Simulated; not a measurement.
# S7KP2InZr, a composed functional: a self-consistent calculation at fixed positions

Program: an electronic-structure code (development build), plane waves with its own PAW datasets. The cell is a crystal's, with a point defect. It was generated, and needn't be a real material.

## Input

Lengths are in Å, energies in eV and positions fractional. Keys for the starting density, mixing and convergence are left out.

```yaml
crystal:
  lattice:
    - [4.585267, 5.219735, 0.040055]
    - [4.753793, -5.36767, 0.090604]
    - [0.950249, 0.015109, -6.333492]
  atoms:
    - { symbol: S, position: [0.712311, 0.621402, 0.297699] }
    - { symbol: S, position: [0.366547, 0.29592, 0.703579] }
    - { symbol: S, position: [0.894419, 0.514058, 0.821623] }
    - { symbol: S, position: [0.48786, 0.105439, 0.172341] }
    - { symbol: K, position: [0.918061, 0.091103, 0.492657] }
    - { symbol: P, position: [0.963857, 0.638948, 0.090977] }
    - { symbol: P, position: [0.350539, 0.04271, 0.926723] }
    - { symbol: In, position: [0.502155, 0.4974, 0.994604] }
    - { symbol: S, position: [0.039196, 0.962747, 0.002443] }
    - { symbol: S, position: [0.180465, 0.533799, 0.26088] }
    - { symbol: S, position: [0.481693, 0.826046, 0.743231] }
    - { symbol: Zr, position: [0.2973, 0.816682, 0.383613] }
kpoints:
  mp_grid: { grid: [3, 3, 3], shift: [0.5, 0.5, 0.0] }
magnetization:
  spin_polarized: false
scf:
  occupations: { method: fermi_dirac }
  lower_state_search: "off"
hamiltonian:
  pseudopotentials: { kind: paw }
  xc: { exchange: { b88: 0.89, pbe: 0.11 }, correlation: vwn5 }
basis:
  ecutwfc: 420
```

## Result

- Free energy: -19481.6216 eV per cell, -1623.4685 eV per atom (its zero depends on the PAW datasets)
- Energy extrapolated to zero smearing: -19481.5040 eV per cell
- Valence electrons: 86
- k-points at the start of the run: 14
- Spin: not polarised

Electrons near each atom are the smooth valence density's integral over a sphere (radii in Å: S 1.32, K 1.40, P 1.39, In 1.40, Zr 1.40). The spheres may overlap, only waves up to 11 Å⁻¹ are summed, and the values aren't ionic charges.

| Atom | Electrons |
|---|---|
| S 1 | 5.42 |
| S 2 | 5.31 |
| S 3 | 5.38 |
| S 4 | 5.63 |
| K 5 | 7.80 |
| P 6 | 5.17 |
| P 7 | 5.20 |
| In 8 | 11.41 |
| S 9 | 5.39 |
| S 10 | 5.61 |
| S 11 | 5.34 |
| Zr 12 | 10.09 |

Long-wave Fourier components of the smooth valence density, as its integral over the cell times exp(-iG·r), in electrons:

| h k l | d, Å | Re | Im |
|---|---|---|---|
| 0 1 0 | 7.081 | -3.61 | 9.74 |
| 1 0 0 | 6.855 | -9.86 | -10.6 |
| 0 0 1 | 6.346 | 9.06 | -6.78 |
| 1 -1 0 | 5.292 | 2.00 | -6.87 |
| 0 1 1 | 4.972 | -3.74 | -0.55 |
| 1 0 1 | 4.923 | -11.2 | -1.33 |
| 1 1 0 | 4.626 | 8.16 | -5.92 |
| 0 1 -1 | 4.513 | -19.6 | -1.55 |
| 1 0 -1 | 4.429 | -5.31 | 3.50 |
| 1 -1 1 | 4.082 | 8.34 | -6.86 |
| 1 -1 -1 | 4.046 | 10.4 | -18.6 |
| 1 1 1 | 4.003 | 0.19 | -0.52 |
| 0 2 0 | 3.541 | 13.3 | -5.61 |
| 1 1 -1 | 3.519 | -4.48 | 7.62 |

This state isn't known to be the ground state.
